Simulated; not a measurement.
# Cu2Bi4S8K2, PBE: a self-consistent calculation at fixed positions

Program: an electronic-structure code (development build), plane waves with its own PAW datasets. The cell matches entry 1527007 of the Crystallography Open Database, at 1.016 times its volume per atom.

## Input

Lengths are in Å, energies in eV and positions fractional. Keys for the starting density, mixing and convergence are left out.

```yaml
crystal:
  lattice:
    - [4.049333, 0.0, 0.0]
    - [2.024667, -6.922668, 0.0]
    - [0.0, 0.0, -14.337011]
  atoms:
    - { symbol: Cu, position: [0.1484, 0.7032, 0.5202] }
    - { symbol: Cu, position: [0.8516, 0.2968, 0.0202] }
    - { symbol: Bi, position: [0.38567, 0.22866, 0.82351] }
    - { symbol: Bi, position: [0.61433, 0.77134, 0.32351] }
    - { symbol: S, position: [0.2556, 0.4888, 0.368] }
    - { symbol: S, position: [0.7444, 0.5112, 0.868] }
    - { symbol: S, position: [0.2681, 0.4638, 0.637] }
    - { symbol: S, position: [0.7319, 0.5362, 0.137] }
    - { symbol: Bi, position: [0.65449, 0.69102, 0.70689] }
    - { symbol: Bi, position: [0.34551, 0.30898, 0.20689] }
    - { symbol: S, position: [0.0168, 0.9664, 0.7745] }
    - { symbol: S, position: [0.9832, 0.0336, 0.2745] }
    - { symbol: K, position: [0.1122, 0.7756, 0.9955] }
    - { symbol: K, position: [0.8878, 0.2244, 0.4955] }
    - { symbol: S, position: [0.4318, 0.1364, 0.0001] }
    - { symbol: S, position: [0.5682, 0.8636, 0.5001] }
kpoints:
  mp_grid: { grid: [5, 3, 2], shift: [0.5, 0.0, 0.0] }
magnetization:
  spin_polarized: false
scf:
  occupations: { method: cold, width: 0.0387 }
  lower_state_search: "off"
hamiltonian:
  pseudopotentials: { kind: paw }
  xc: pbe
basis:
  ecutwfc: 420
```

## Result

- Free energy: -73137.3927 eV per cell, -4571.0870 eV per atom (its zero depends on the PAW datasets)
- Energy extrapolated to zero smearing: -73137.3927 eV per cell
- Valence electrons: 164
- k-points at the start of the run: 16
- Spin: not polarised

Electrons near each atom are the smooth valence density's integral over a sphere (radii in Å: Cu 1.40, Bi 1.40, S 1.32, K 1.40). The spheres may overlap, only waves up to 11 Å⁻¹ are summed, and the values aren't ionic charges.

| Atom | Electrons |
|---|---|
| Cu 1 | 18.58 |
| Cu 2 | 18.58 |
| Bi 3 | 12.63 |
| Bi 4 | 12.63 |
| S 5 | 5.29 |
| S 6 | 5.29 |
| S 7 | 5.31 |
| S 8 | 5.31 |
| Bi 9 | 12.63 |
| Bi 10 | 12.63 |
| S 11 | 5.25 |
| S 12 | 5.25 |
| K 13 | 7.83 |
| K 14 | 7.83 |
| S 15 | 5.38 |
| S 16 | 5.38 |

Long-wave Fourier components of the smooth valence density, as its integral over the cell times exp(-iG·r), in electrons:

| h k l | d, Å | Re | Im |
|---|---|---|---|
| 0 0 2 | 7.168 | 10.5 | 2.48 |
| 0 1 0 | 6.923 | -17.2 | 0.00 |
| 0 1 1 | 6.234 | -5.89 | -41.2 |
| 0 1 -1 | 6.234 | 5.89 | -41.2 |
| 0 1 2 | 4.980 | -2.49 | 11.7 |
| 0 1 -2 | 4.980 | -2.49 | -11.7 |
| 0 1 3 | 3.933 | -1.56 | 7.82 |
| 0 1 -3 | 3.933 | 1.56 | 7.82 |
| 1 0 0 | 3.886 | 2.21 | 0.00 |
| 1 1 0 | 3.886 | 2.21 | 0.00 |
| 1 0 1 | 3.751 | 0.42 | 14.1 |
| 1 0 -1 | 3.751 | -0.42 | 14.1 |
| 1 1 1 | 3.751 | -0.42 | -14.1 |
| 1 1 -1 | 3.751 | 0.42 | -14.1 |

This state isn't known to be the ground state.
